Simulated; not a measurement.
# Pt6GeSc, r2SCAN: a self-consistent calculation at fixed positions

Program: an electronic-structure code (development build), plane waves with its own PAW datasets. The cell is a stack of two films. It was generated, and needn't be a real material.

## Input

Lengths are in Å, energies in eV and positions fractional. Keys for the starting density, mixing and convergence are left out.

```yaml
crystal:
  lattice:
    - [3.864407, 0.003859, 0.004004]
    - [-0.003859, -3.858091, -0.000361]
    - [0.008448, 0.000762, 8.130248]
  atoms:
    - { symbol: Pt, position: [0.116293, 0.203088, 0.117507] }
    - { symbol: Pt, position: [0.60776, 0.206185, 0.326909] }
    - { symbol: Pt, position: [0.131322, 0.710647, 0.335588] }
    - { symbol: Ge, position: [0.593696, 0.724221, 0.111219] }
    - { symbol: Sc, position: [0.460781, 0.914375, 0.859538] }
    - { symbol: Pt, position: [0.458313, 0.402903, 0.607227] }
    - { symbol: Pt, position: [0.973128, 0.398194, 0.855091] }
    - { symbol: Pt, position: [0.977226, 0.89408, 0.599504] }
kpoints:
  mp_grid: { grid: [5, 5, 3], shift: [0.0, 0.5, 0.0] }
magnetization:
  spin_polarized: false
scf:
  occupations: { method: gaussian, width: 0.0427 }
  lower_state_search: "off"
hamiltonian:
  pseudopotentials: { kind: paw }
  xc: r2scan
basis:
  ecutwfc: 500
```

## Result

- Free energy: -81664.0825 eV per cell, -10208.0103 eV per atom (its zero depends on the PAW datasets)
- Energy extrapolated to zero smearing: -81664.0801 eV per cell
- Valence electrons: 133
- k-points at the start of the run: 38
- Spin: not polarised

Electrons near each atom are the smooth valence density's integral over a sphere (radii in Å: Pt 1.40, Ge 1.40, Sc 1.40). The spheres may overlap, only waves up to 11 Å⁻¹ are summed, and the values aren't ionic charges.

| Atom | Electrons |
|---|---|
| Pt 1 | 17.56 |
| Pt 2 | 17.40 |
| Pt 3 | 17.44 |
| Ge 4 | 13.46 |
| Sc 5 | 10.05 |
| Pt 6 | 17.25 |
| Pt 7 | 17.37 |
| Pt 8 | 17.27 |

Long-wave Fourier components of the smooth valence density, as its integral over the cell times exp(-iG·r), in electrons:

| h k l | d, Å | Re | Im |
|---|---|---|---|
| 0 0 1 | 8.130 | -3.92 | -7.65 |
| 0 0 2 | 4.065 | -8.45 | -6.66 |
| 1 0 0 | 3.864 | 5.20 | -5.33 |
| 0 1 0 | 3.858 | -1.98 | -5.02 |
| 1 0 1 | 3.493 | 0.72 | 5.32 |
| 1 0 -1 | 3.487 | 4.82 | -4.07 |
| 0 1 -1 | 3.486 | -2.18 | 1.14 |
| 0 1 1 | 3.485 | 0.64 | -9.64 |
| 1 0 2 | 2.804 | -1.57 | 3.63 |
| 0 1 -2 | 2.799 | -0.55 | 6.95 |
| 0 1 2 | 2.798 | 3.22 | -0.61 |
| 1 0 -2 | 2.798 | 2.05 | -3.78 |
| 1 -1 0 | 2.733 | 1.40 | -0.81 |
| 1 1 0 | 2.728 | 3.49 | 3.47 |

This state isn't known to be the ground state.
